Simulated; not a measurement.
# Se4CrNb2, PBE: a self-consistent calculation at fixed positions

Program: an electronic-structure code (development build), plane waves with its own PAW datasets. The cell is a slab in vacuum. It was generated, and needn't be a real material.

## Input

Lengths are in Å, energies in eV and positions fractional. Keys for the starting density, mixing and convergence are left out.

```yaml
crystal:
  lattice:
    - [7.01755, 0.0, 0.0]
    - [-0.854366, -3.377059, 0.0]
    - [0.0, 0.0, 21.90931565]
  atoms:
    - { symbol: Se, position: [0.142699, 0.596394, 0.45947335] }
    - { symbol: Se, position: [0.549997, 0.251913, 0.47531086] }
    - { symbol: Cr, position: [0.855147, 0.913903, 0.47152648] }
    - { symbol: Se, position: [0.421692, 0.691539, 0.61203718] }
    - { symbol: Se, position: [0.87803, 0.902494, 0.58457831] }
    - { symbol: Nb, position: [0.233551, 0.105318, 0.5547739] }
    - { symbol: Nb, position: [0.463263, 0.748529, 0.38796283] }
kpoints:
  mp_grid: { grid: [3, 5, 1], shift: [0.0, 0.0, 0.0] }
magnetization:
  spin_polarized: false
scf:
  occupations: { method: cold, width: 0.1036 }
  lower_state_search: "off"
hamiltonian:
  pseudopotentials: { kind: paw }
  xc: pbe
efield:
  axis: 3
  dipole_correction: true
basis:
  ecutwfc: 420
```

## Result

- Free energy: -34356.7367 eV per cell, -4908.1052 eV per atom (its zero depends on the PAW datasets)
- Energy extrapolated to zero smearing: -34356.7335 eV per cell
- Valence electrons: 104
- k-points at the start of the run: 8
- Spin: not polarised

Electrons near each atom are the smooth valence density's integral over a sphere (radii in Å: Se 1.40, Cr 1.40, Nb 1.40). The spheres may overlap, only waves up to 11 Å⁻¹ are summed, and the values aren't ionic charges.

| Atom | Electrons |
|---|---|
| Se 1 | 15.11 |
| Se 2 | 15.10 |
| Cr 3 | 13.09 |
| Se 4 | 15.07 |
| Se 5 | 14.97 |
| Nb 6 | 11.33 |
| Nb 7 | 11.14 |

Long-wave Fourier components of the smooth valence density, as its integral over the cell times exp(-iG·r), in electrons:

| h k l | d, Å | Re | Im |
|---|---|---|---|
| 0 0 1 | 21.909 | -92.2 | 5.48 |
| 0 0 2 | 10.955 | 62.3 | -7.50 |
| 0 0 3 | 7.303 | -27.1 | 3.97 |
| 1 0 0 | 6.803 | -9.01 | -7.23 |
| 1 0 1 | 6.497 | 6.14 | 8.26 |
| 1 0 -1 | 6.497 | 4.04 | 2.72 |
| 1 0 2 | 5.779 | 2.33 | -5.84 |
| 1 0 -2 | 5.779 | 5.67 | 3.36 |
| 0 0 4 | 5.477 | -0.64 | 4.94 |
| 1 0 3 | 4.978 | -10.3 | 1.73 |
| 1 0 -3 | 4.978 | -14.0 | -8.29 |
| 0 0 5 | 4.382 | 13.7 | -16.7 |
| 1 0 4 | 4.266 | 12.0 | 1.94 |
| 1 0 -4 | 4.266 | 15.9 | 9.97 |

This state isn't known to be the ground state.
